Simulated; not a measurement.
# O8Te2Se2, a composed functional: a self-consistent calculation at fixed positions

Program: an electronic-structure code (development build), plane waves with its own PAW datasets. The cell is a slab in vacuum. It was generated, and needn't be a real material.

## Input

Lengths are in Å, energies in eV and positions fractional. Keys for the starting density, mixing and convergence are left out.

```yaml
crystal:
  lattice:
    - [4.305429, 0.0, 0.0]
    - [-2.107692, -7.089448, 0.0]
    - [0.0, 0.0, 22.5707188]
  atoms:
    - { symbol: O, position: [0.191249, 0.947523, 0.51711163] }
    - { symbol: Te, position: [0.093034, 0.834033, 0.5999992] }
    - { symbol: O, position: [0.84256, 0.474774, 0.37659412] }
    - { symbol: O, position: [0.461517, 0.713131, 0.58992382] }
    - { symbol: O, position: [0.308837, 0.132412, 0.41439459] }
    - { symbol: O, position: [0.671827, 0.258623, 0.50431533] }
    - { symbol: Se, position: [0.823042, 0.679016, 0.40712166] }
    - { symbol: Te, position: [0.426977, 0.473712, 0.54541831] }
    - { symbol: O, position: [0.895788, 0.571806, 0.56099377] }
    - { symbol: O, position: [0.541722, 0.619274, 0.45869254] }
    - { symbol: O, position: [0.353517, 0.326482, 0.62340588] }
    - { symbol: Se, position: [0.525544, 0.07884, 0.46764241] }
kpoints:
  mp_grid: { grid: [4, 3, 1], shift: [0.5, 0.0, 0.0] }
magnetization:
  spin_polarized: false
scf:
  occupations: { method: fermi_dirac }
  lower_state_search: "off"
hamiltonian:
  pseudopotentials: { kind: paw }
  xc: { exchange: { rpw86: 0.48, rpbe: 0.52 }, correlation: lyp }
efield:
  axis: 3
  dipole_correction: true
basis:
  ecutwfc: 420
```

## Result

- Free energy: -29547.3934 eV per cell, -2462.2828 eV per atom (its zero depends on the PAW datasets)
- Energy extrapolated to zero smearing: -29547.3517 eV per cell
- Valence electrons: 112
- k-points at the start of the run: 6
- Spin: not polarised

Electrons near each atom are the smooth valence density's integral over a sphere (radii in Å: O 0.95, Te 1.40, Se 1.40). The spheres may overlap, only waves up to 11 Å⁻¹ are summed, and the values aren't ionic charges.

| Atom | Electrons |
|---|---|
| O 1 | 5.67 |
| Te 2 | 13.94 |
| O 3 | 5.57 |
| O 4 | 5.71 |
| O 5 | 5.71 |
| O 6 | 5.96 |
| Se 7 | 16.14 |
| Te 8 | 14.21 |
| O 9 | 5.71 |
| O 10 | 5.79 |
| O 11 | 5.45 |
| Se 12 | 17.24 |

Long-wave Fourier components of the smooth valence density, as the integral over the cell of the density times exp(-iG·r), in electrons:

| h k l | d, Å | Re | Im |
|---|---|---|---|
| 0 0 1 | 22.571 | -98.5 | 3.41 |
| 0 0 2 | 11.285 | 64.0 | -5.23 |
| 0 0 3 | 7.524 | -23.0 | 4.85 |
| 0 1 0 | 7.089 | -10.4 | 13.3 |
| 0 1 1 | 6.764 | 5.02 | -10.2 |
| 0 1 -1 | 6.764 | 10.5 | -10.4 |
| 0 1 2 | 6.003 | 3.92 | 4.31 |
| 0 1 -2 | 6.003 | -6.26 | 0.03 |
| 0 0 4 | 5.643 | -9.39 | -2.85 |
| 0 1 3 | 5.160 | -12.6 | 1.04 |
| 0 1 -3 | 5.160 | 0.65 | 16.0 |
| 0 0 5 | 4.514 | 24.2 | 0.49 |
| 0 1 4 | 4.415 | 17.3 | -3.88 |
| 0 1 -4 | 4.415 | 3.79 | -32.7 |

This state isn't known to be the ground state.
